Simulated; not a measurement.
# F9Co3Cs3, a composed functional: a self-consistent calculation at fixed positions

Program: an electronic-structure code (development build), plane waves with its own PAW datasets. The cell is strained, with displaced atoms. It was generated, and needn't be a real material.

## Input

Lengths are in Å, energies in eV and positions fractional. Keys for the starting density, mixing and convergence are left out.

```yaml
crystal:
  lattice:
    - [3.200067, 5.405057, 0.008932]
    - [-3.196413, 5.402947, 0.019357]
    - [-3.210315, 1.820149, 7.666442]
  atoms:
    - { symbol: F, position: [0.702624, 0.024727, 0.67356] }
    - { symbol: F, position: [0.308052, 0.071799, 0.642217] }
    - { symbol: F, position: [0.631674, 0.637073, 0.684699] }
    - { symbol: F, position: [0.734261, 0.019078, 0.302716] }
    - { symbol: F, position: [0.269318, 0.037704, 0.286578] }
    - { symbol: F, position: [0.334046, 0.395056, 0.293677] }
    - { symbol: Co, position: [0.473841, 0.981139, 0.52425] }
    - { symbol: Cs, position: [0.95594, 0.990173, 0.015367] }
    - { symbol: F, position: [0.473587, 0.47991, 0.995597] }
    - { symbol: F, position: [0.031025, 0.470709, 0.993644] }
    - { symbol: F, position: [0.566608, 0.940908, 0.040868] }
    - { symbol: Co, position: [0.39393, 0.227988, 0.118583] }
    - { symbol: Co, position: [0.587943, 0.748155, 0.865852] }
    - { symbol: Cs, position: [0.192873, 0.56573, 0.663536] }
    - { symbol: Cs, position: [0.757468, 0.443301, 0.329898] }
kpoints:
  mp_grid: { grid: [4, 4, 3], shift: [0.5, 0.5, 0.0] }
magnetization:
  spin_polarized: false
scf:
  occupations: { method: fermi_dirac }
  lower_state_search: "off"
hamiltonian:
  pseudopotentials: { kind: paw }
  xc: { exchange: r2scan, correlation: pbesol }
basis:
  ecutwfc: 500
```

## Result

- Free energy: -39800.5818 eV per cell, -2653.3721 eV per atom (its zero depends on the PAW datasets)
- Energy extrapolated to zero smearing: -39800.3933 eV per cell
- Valence electrons: 141
- k-points at the start of the run: 24
- Spin: not polarised

Electrons near each atom are the smooth valence density's integral over a sphere (radii in Å: F 0.96, Co 1.39, Cs 1.40). The spheres may overlap, only waves up to 11 Å⁻¹ are summed, and the values aren't ionic charges.

| Atom | Electrons |
|---|---|
| F 1 | 6.72 |
| F 2 | 7.05 |
| F 3 | 6.82 |
| F 4 | 6.72 |
| F 5 | 6.74 |
| F 6 | 6.72 |
| Co 7 | 18.34 |
| Cs 8 | 6.71 |
| F 9 | 6.79 |
| F 10 | 6.71 |
| F 11 | 6.76 |
| Co 12 | 16.97 |
| Co 13 | 16.36 |
| Cs 14 | 6.70 |
| Cs 15 | 6.70 |

Long-wave Fourier components of the smooth valence density, as its integral over the cell times exp(-iG·r), in electrons:

| h k l | d, Å | Re | Im |
|---|---|---|---|
| 0 0 1 | 7.656 | 11.1 | -0.80 |
| 0 1 1 | 5.358 | -48.4 | -2.80 |
| 1 0 0 | 5.354 | -50.7 | -2.05 |
| 1 1 0 | 5.254 | -41.4 | 0.48 |
| 1 0 -1 | 4.965 | 13.4 | 6.77 |
| 0 1 0 | 4.952 | 20.6 | -2.27 |
| 1 1 1 | 4.899 | 20.9 | 3.62 |
| 0 1 2 | 3.984 | -12.7 | -12.1 |
| 1 0 1 | 3.974 | -11.8 | -2.00 |
| 1 1 -1 | 3.925 | -15.5 | 8.86 |
| 0 0 2 | 3.828 | 5.48 | -12.9 |
| 1 0 -2 | 3.528 | 10.9 | -11.3 |
| 0 1 -1 | 3.517 | 10.8 | 2.02 |
| 1 1 2 | 3.509 | 8.35 | 12.3 |

This state isn't known to be the ground state.
